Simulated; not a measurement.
# SbMn2Na3O6, PBE: a self-consistent calculation at fixed positions

Program: an electronic-structure code (development build), plane waves with its own PAW datasets. The cell is a slab in vacuum. It was generated, and needn't be a real material.

## Input

Lengths are in Å, energies in eV and positions fractional. Keys for the starting density, mixing and convergence are left out.

```yaml
crystal:
  lattice:
    - [5.476785, 0.0, 0.0]
    - [1.040598, 5.560503, 0.0]
    - [0.0, 0.0, 20.80722468]
  atoms:
    - { symbol: Sb, position: [0.08435, 0.028229, 0.42033423] }
    - { symbol: Mn, position: [0.067499, 0.229, 0.57165451], spin: 4.5 }
    - { symbol: Mn, position: [0.527376, 0.132283, 0.48365633], spin: -4.5 }
    - { symbol: Na, position: [0.314607, 0.673112, 0.53514118] }
    - { symbol: Na, position: [0.820497, 0.72449, 0.59148805] }
    - { symbol: Na, position: [0.797661, 0.564221, 0.45827284] }
    - { symbol: O, position: [0.685172, 0.4101, 0.55847507] }
    - { symbol: O, position: [0.411304, 0.819751, 0.43274263] }
    - { symbol: O, position: [0.919501, 0.907122, 0.49843697] }
    - { symbol: O, position: [0.743593, 0.234143, 0.40851195] }
    - { symbol: O, position: [0.433633, 0.969641, 0.58207994] }
    - { symbol: O, position: [0.178923, 0.28981, 0.47142608] }
kpoints:
  mp_grid: { grid: [4, 3, 1], shift: [0.5, 0.5, 0.0] }
magnetization:
  spin_polarized: true
scf:
  occupations: { method: fermi_dirac }
hamiltonian:
  pseudopotentials: { kind: paw }
  xc: pbe
efield:
  axis: 3
  dipole_correction: true
basis:
  ecutwfc: 420
```

## Result

- Free energy: -22143.2547 eV per cell, -1845.2712 eV per atom (its zero depends on the PAW datasets)
- Energy extrapolated to zero smearing: -22143.1778 eV per cell
- Valence electrons: 108
- k-points at the start of the run: 6
- Spin: collinear
- Total spin moment of the cell: about 1.8 μB

Electrons near each atom are the smooth valence density's integral over a sphere (radii in Å: Sb 1.40, Mn 1.40, Na 1.40, O 0.95). The spheres may overlap, only waves up to 11 Å⁻¹ are summed, and the values aren't ionic charges. The spin moments are the program's own, from other spheres that don't overlap.

| Atom | Electrons | Spin moment, μB |
|---|---|---|
| Sb 1 | 13.57 | 0.04 |
| Mn 2 | 13.84 | 3.92 |
| Mn 3 | 14.15 | -3.25 |
| Na 4 | 8.52 | 0.00 |
| Na 5 | 8.45 | 0.00 |
| Na 6 | 8.51 | 0.00 |
| O 7 | 5.52 | 0.06 |
| O 8 | 5.60 | 0.14 |
| O 9 | 5.64 | 0.08 |
| O 10 | 5.59 | 0.18 |
| O 11 | 5.48 | 0.10 |
| O 12 | 5.72 | 0.04 |

Long-wave Fourier components of the smooth valence density, as its integral over the cell times exp(-iG·r), in electrons:

| h k l | d, Å | Re | Im |
|---|---|---|---|
| 0 0 1 | 20.807 | -99.0 | 0.55 |
| 0 0 2 | 10.404 | 74.7 | -0.76 |
| 0 0 3 | 6.936 | -42.4 | 0.28 |
| 0 1 0 | 5.561 | 17.4 | -11.6 |
| 1 0 0 | 5.383 | 6.63 | 1.55 |
| 0 1 1 | 5.372 | -18.0 | 5.27 |
| 0 1 -1 | 5.372 | -12.7 | 16.2 |
| 1 0 1 | 5.212 | -5.45 | -0.87 |
| 1 0 -1 | 5.212 | -4.54 | -1.12 |
| 0 0 4 | 5.202 | 10.8 | 1.20 |
| 0 1 2 | 4.904 | 14.1 | 1.02 |
| 0 1 -2 | 4.904 | 5.89 | -18.0 |
| 1 0 2 | 4.781 | 1.05 | -0.85 |
| 1 0 -2 | 4.781 | 0.22 | 0.07 |

This state isn't known to be the ground state.
